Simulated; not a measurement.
# Sr2B3GaIr4, PBE: a self-consistent calculation at fixed positions

Program: an electronic-structure code (development build), plane waves with its own PAW datasets. The cell is a crystal's, with a point defect. It was generated, and needn't be a real material.

## Input

Lengths are in Å, energies in eV and positions fractional. Keys for the starting density, mixing and convergence are left out.

```yaml
crystal:
  lattice:
    - [0.095973, 4.895487, 3.035042]
    - [-0.054727, -4.891231, 3.0284]
    - [5.438156, 0.08379, -2.99503]
  atoms:
    - { symbol: Sr, position: [0.980556, 0.999343, 0.986612] }
    - { symbol: Sr, position: [0.741253, 0.247036, 0.51326] }
    - { symbol: B, position: [0.323933, 0.665566, 0.994684] }
    - { symbol: Ga, position: [0.670149, 0.312375, 0.996976] }
    - { symbol: B, position: [0.449355, 0.584397, 0.490464] }
    - { symbol: B, position: [0.103747, 0.921578, 0.497149] }
    - { symbol: Ir, position: [0.372545, 0.378419, 0.740545] }
    - { symbol: Ir, position: [0.643106, 0.642945, 0.281482] }
    - { symbol: Ir, position: [0.381185, 0.867801, 0.758268] }
    - { symbol: Ir, position: [0.132827, 0.641301, 0.245744] }
kpoints:
  mp_grid: { grid: [4, 4, 4], shift: [0.0, 0.0, 0.5] }
magnetization:
  spin_polarized: false
scf:
  occupations: { method: fermi_dirac }
  lower_state_search: "off"
hamiltonian:
  pseudopotentials: { kind: paw }
  xc: pbe
basis:
  ecutwfc: 420
```

## Result

- Free energy: -59084.0633 eV per cell, -5908.4063 eV per atom (its zero depends on the PAW datasets)
- Energy extrapolated to zero smearing: -59084.0342 eV per cell
- Valence electrons: 110
- k-points at the start of the run: 32
- Spin: not polarised

Electrons near each atom are the smooth valence density's integral over a sphere (radii in Å: Sr 1.40, B 1.15, Ga 1.40, Ir 1.40). The spheres may overlap, only waves up to 11 Å⁻¹ are summed, and the values aren't ionic charges.

| Atom | Electrons |
|---|---|
| Sr 1 | 8.10 |
| Sr 2 | 8.13 |
| B 3 | 3.06 |
| Ga 4 | 13.55 |
| B 5 | 3.20 |
| B 6 | 3.11 |
| Ir 7 | 16.30 |
| Ir 8 | 16.40 |
| Ir 9 | 16.48 |
| Ir 10 | 16.40 |

Long-wave Fourier components of the smooth valence density, as its integral over the cell times exp(-iG·r), in electrons:

| h k l | d, Å | Re | Im |
|---|---|---|---|
| 0 0 1 | 5.456 | 6.53 | 1.63 |
| 1 -1 0 | 4.892 | -5.76 | -5.70 |
| 1 0 0 | 4.713 | -18.8 | -4.87 |
| 0 1 -1 | 4.667 | -17.0 | -20.9 |
| 0 1 0 | 4.649 | -15.7 | 8.60 |
| 1 0 -1 | 4.612 | -15.0 | 20.9 |
| 1 -1 1 | 3.700 | -3.92 | -5.17 |
| 1 -1 -1 | 3.587 | -0.04 | -5.17 |
| 1 1 -1 | 3.031 | 8.04 | 1.26 |
| 1 0 1 | 3.012 | 15.1 | -12.4 |
| 0 1 -2 | 2.978 | 17.7 | -25.6 |
| 0 1 1 | 2.965 | 17.4 | 7.70 |
| 1 0 -2 | 2.934 | 15.0 | 26.4 |
| 2 -1 0 | 2.802 | 2.27 | 5.74 |

This state isn't known to be the ground state.
